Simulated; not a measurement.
# Hg2Ag2V2O8, a composed functional: a self-consistent calculation at fixed positions

Program: an electronic-structure code (development build), plane waves with its own PAW datasets. The cell is a slab in vacuum. It was generated, and needn't be a real material.

## Input

Lengths are in Å, energies in eV and positions fractional. Keys for the starting density, mixing and convergence are left out.

```yaml
crystal:
  lattice:
    - [5.414742, 0.0, 0.0]
    - [-0.431714, -7.399537, 0.0]
    - [0.0, 0.0, 12.056595]
  atoms:
    - { symbol: Hg, position: [0.505698, 0.555881, 0.358602] }
    - { symbol: Hg, position: [0.517181, 0.054538, 0.359374] }
    - { symbol: Ag, position: [0.552632, 0.263827, 0.069867] }
    - { symbol: Ag, position: [0.025758, 0.792774, 0.24854] }
    - { symbol: V, position: [0.533496, 0.763036, 0.104784] }
    - { symbol: V, position: [0.030882, 0.277453, 0.210914] }
    - { symbol: O, position: [0.236392, 0.772567, 0.064249] }
    - { symbol: O, position: [0.721132, 0.277681, 0.237392] }
    - { symbol: O, position: [0.566283, 0.781101, 0.249553] }
    - { symbol: O, position: [0.096457, 0.269659, 0.061347] }
    - { symbol: O, position: [0.138236, 0.488967, 0.255457] }
    - { symbol: O, position: [0.688327, 0.556771, 0.054208] }
    - { symbol: O, position: [0.707273, 0.954368, 0.051391] }
    - { symbol: O, position: [0.170204, 0.084622, 0.257395] }
kpoints:
  mp_grid: { grid: [4, 3, 1], shift: [0.5, 0.5, 0.0] }
magnetization:
  spin_polarized: false
scf:
  occupations: { method: fermi_dirac }
  lower_state_search: "off"
hamiltonian:
  pseudopotentials: { kind: paw }
  xc: { exchange: { pbe: 0.26, rpw86: 0.74 }, correlation: vwn5 }
basis:
  ecutwfc: 420
```

## Result

- Free energy: -53834.5202 eV per cell, -3845.3229 eV per atom (its zero depends on the PAW datasets)
- Energy extrapolated to zero smearing: -53834.3463 eV per cell
- Valence electrons: 152
- k-points at the start of the run: 6
- Spin: not polarised

Electrons near each atom are the smooth valence density's integral over a sphere (radii in Å: Hg 1.40, Ag 1.40, V 1.40, O 0.95). The spheres may overlap, only waves up to 11 Å⁻¹ are summed, and the values aren't ionic charges.

| Atom | Electrons |
|---|---|
| Hg 1 | 18.43 |
| Hg 2 | 18.39 |
| Ag 3 | 17.74 |
| Ag 4 | 17.84 |
| V 5 | 14.05 |
| V 6 | 14.26 |
| O 7 | 5.60 |
| O 8 | 5.70 |
| O 9 | 5.72 |
| O 10 | 5.48 |
| O 11 | 5.66 |
| O 12 | 5.49 |
| O 13 | 5.53 |
| O 14 | 5.68 |

Long-wave Fourier components of the smooth valence density, as the integral over the cell of the density times exp(-iG·r), in electrons:

| h k l | d, Å | Re | Im |
|---|---|---|---|
| 0 0 1 | 12.057 | 27.7 | -108 |
| 0 1 0 | 7.399 | 1.70 | 0.09 |
| 0 1 1 | 6.306 | 2.40 | -7.78 |
| 0 1 -1 | 6.306 | -4.39 | -3.95 |
| 0 0 2 | 6.028 | -25.7 | -9.97 |
| 1 0 0 | 5.405 | -31.1 | 5.63 |
| 1 0 1 | 4.933 | 2.20 | 18.4 |
| 1 0 -1 | 4.933 | 3.25 | -4.32 |
| 0 1 2 | 4.674 | -7.29 | -6.86 |
| 0 1 -2 | 4.674 | 2.76 | -9.34 |
| 1 -1 0 | 4.491 | -2.32 | 0.79 |
| 1 1 0 | 4.249 | 4.00 | -0.87 |
| 1 -1 1 | 4.209 | 0.18 | 1.84 |
| 1 -1 -1 | 4.209 | -3.07 | -0.97 |

This state isn't known to be the ground state.
